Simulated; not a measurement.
# La2O2I2, r2SCAN: a self-consistent calculation at fixed positions

Program: an electronic-structure code (development build), plane waves with its own PAW datasets. The cell is a slab in vacuum. It was generated, and needn't be a real material.

## Input

Lengths are in Å, energies in eV and positions fractional. Keys for the starting density, mixing and convergence are left out.

```yaml
crystal:
  lattice:
    - [4.206439, 0.0, 0.0]
    - [-0.133408, 9.209528, 0.0]
    - [0.0, 0.0, 19.416768]
  atoms:
    - { symbol: La, position: [0.459836, 0.185065, 0.46174329] }
    - { symbol: La, position: [0.04061, 0.848243, 0.5495994] }
    - { symbol: O, position: [0.017806, 0.00394, 0.45450697] }
    - { symbol: O, position: [0.463189, 0.979153, 0.56223405] }
    - { symbol: I, position: [0.578016, 0.679199, 0.43776596] }
    - { symbol: I, position: [0.041555, 0.349771, 0.55736513] }
kpoints:
  mp_grid: { grid: [4, 2, 1], shift: [0.5, 0.0, 0.0] }
magnetization:
  spin_polarized: false
scf:
  occupations: { method: fermi_dirac }
  lower_state_search: "off"
hamiltonian:
  pseudopotentials: { kind: paw }
  xc: r2scan
efield:
  axis: 3
  dipole_correction: true
basis:
  ecutwfc: 500
```

## Result

- Free energy: -28730.3021 eV per cell, -4788.3837 eV per atom (its zero depends on the PAW datasets)
- Energy extrapolated to zero smearing: -28730.3020 eV per cell
- Valence electrons: 68
- k-points at the start of the run: 4
- Spin: not polarised

Electrons near each atom are the smooth valence density's integral over a sphere (radii in Å: La 1.40, O 0.95, I 1.40). The spheres may overlap, only waves up to 11 Å⁻¹ are summed, and the values aren't ionic charges.

| Atom | Electrons |
|---|---|
| La 1 | 8.05 |
| La 2 | 8.26 |
| O 3 | 5.56 |
| O 4 | 5.62 |
| I 5 | 15.11 |
| I 6 | 15.15 |

Long-wave Fourier components of the smooth valence density, as its integral over the cell times exp(-iG·r), in electrons:

| h k l | d, Å | Re | Im |
|---|---|---|---|
| 0 0 1 | 19.417 | -63.0 | 0.83 |
| 0 0 2 | 9.708 | 49.3 | -1.42 |
| 0 1 0 | 9.210 | 4.91 | 1.35 |
| 0 1 1 | 8.321 | 0.83 | -0.19 |
| 0 1 -1 | 8.321 | -10.6 | -1.61 |
| 0 1 2 | 6.681 | -5.28 | -1.32 |
| 0 1 -2 | 6.681 | 14.8 | 0.77 |
| 0 0 3 | 6.472 | -30.5 | 1.61 |
| 0 1 3 | 5.295 | 7.67 | 2.54 |
| 0 1 -3 | 5.295 | -16.4 | 0.96 |
| 0 0 4 | 4.854 | 10.7 | -1.32 |
| 0 2 0 | 4.605 | -8.15 | 4.90 |
| 0 2 1 | 4.481 | -4.45 | -1.99 |
| 0 2 -1 | 4.481 | 19.5 | -7.09 |

This state isn't known to be the ground state.
